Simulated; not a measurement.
# Ge2Fe2Dy, PBE: a self-consistent calculation at fixed positions

Program: an electronic-structure code (development build), plane waves with its own PAW datasets. The cell is strained, with displaced atoms. It was generated, and needn't be a real material.

## Input

Lengths are in Å, energies in eV and positions fractional. Keys for the starting density, mixing and convergence are left out.

```yaml
crystal:
  lattice:
    - [0.001669, 3.906987, 0.000584]
    - [3.910524, 0.001669, -0.000532]
    - [1.956799, 1.953558, -5.16312]
  atoms:
    - { symbol: Ge, position: [0.391025, 0.374929, 0.259145] }
    - { symbol: Ge, position: [0.647389, 0.622432, 0.741884] }
    - { symbol: Fe, position: [0.73987, 0.240523, 0.508804] }
    - { symbol: Fe, position: [0.245646, 0.748653, 0.498715] }
    - { symbol: Dy, position: [0.025985, 0.990803, 0.988362] }
kpoints:
  mp_grid: { grid: [5, 5, 4], shift: [0.5, 0.5, 0.0] }
magnetization:
  spin_polarized: false
scf:
  occupations: { method: methfessel_paxton, width: 0.0334 }
  lower_state_search: "off"
hamiltonian:
  pseudopotentials: { kind: paw }
  xc: pbe
basis:
  ecutwfc: 420
```

## Result

- Free energy: -28154.0815 eV per cell, -5630.8163 eV per atom (its zero depends on the PAW datasets)
- Energy extrapolated to zero smearing: -28154.0826 eV per cell
- Valence electrons: 80
- k-points at the start of the run: 51
- Spin: not polarised

Electrons near each atom are the smooth valence density's integral over a sphere (radii in Å: Ge 1.40, Fe 1.40, Dy 1.40). The spheres may overlap, only waves up to 11 Å⁻¹ are summed, and the values aren't ionic charges.

| Atom | Electrons |
|---|---|
| Ge 1 | 13.55 |
| Ge 2 | 13.61 |
| Fe 3 | 16.10 |
| Fe 4 | 16.10 |
| Dy 5 | 17.97 |

Long-wave Fourier components of the smooth valence density, as its integral over the cell times exp(-iG·r), in electrons:

| h k l | d, Å | Re | Im |
|---|---|---|---|
| 0 0 1 | 5.163 | -13.1 | 1.90 |
| 0 1 1 | 3.657 | 0.21 | 1.81 |
| 0 1 0 | 3.657 | -0.29 | 0.73 |
| 1 0 0 | 3.655 | -1.04 | -0.57 |
| 1 0 1 | 3.654 | -0.56 | 0.50 |
| 1 1 1 | 2.765 | 8.41 | -3.76 |
| 1 -1 0 | 2.763 | 8.07 | -5.26 |
| 0 1 2 | 2.584 | 24.1 | 2.32 |
| 0 1 -1 | 2.583 | 23.1 | -0.09 |
| 1 0 -1 | 2.583 | 25.3 | -4.14 |
| 1 0 2 | 2.582 | 25.6 | -1.92 |
| 0 0 2 | 2.582 | 14.1 | 0.77 |
| 1 1 0 | 2.438 | 30.2 | 0.51 |
| 1 1 2 | 2.438 | 28.9 | 1.28 |

This state isn't known to be the ground state.
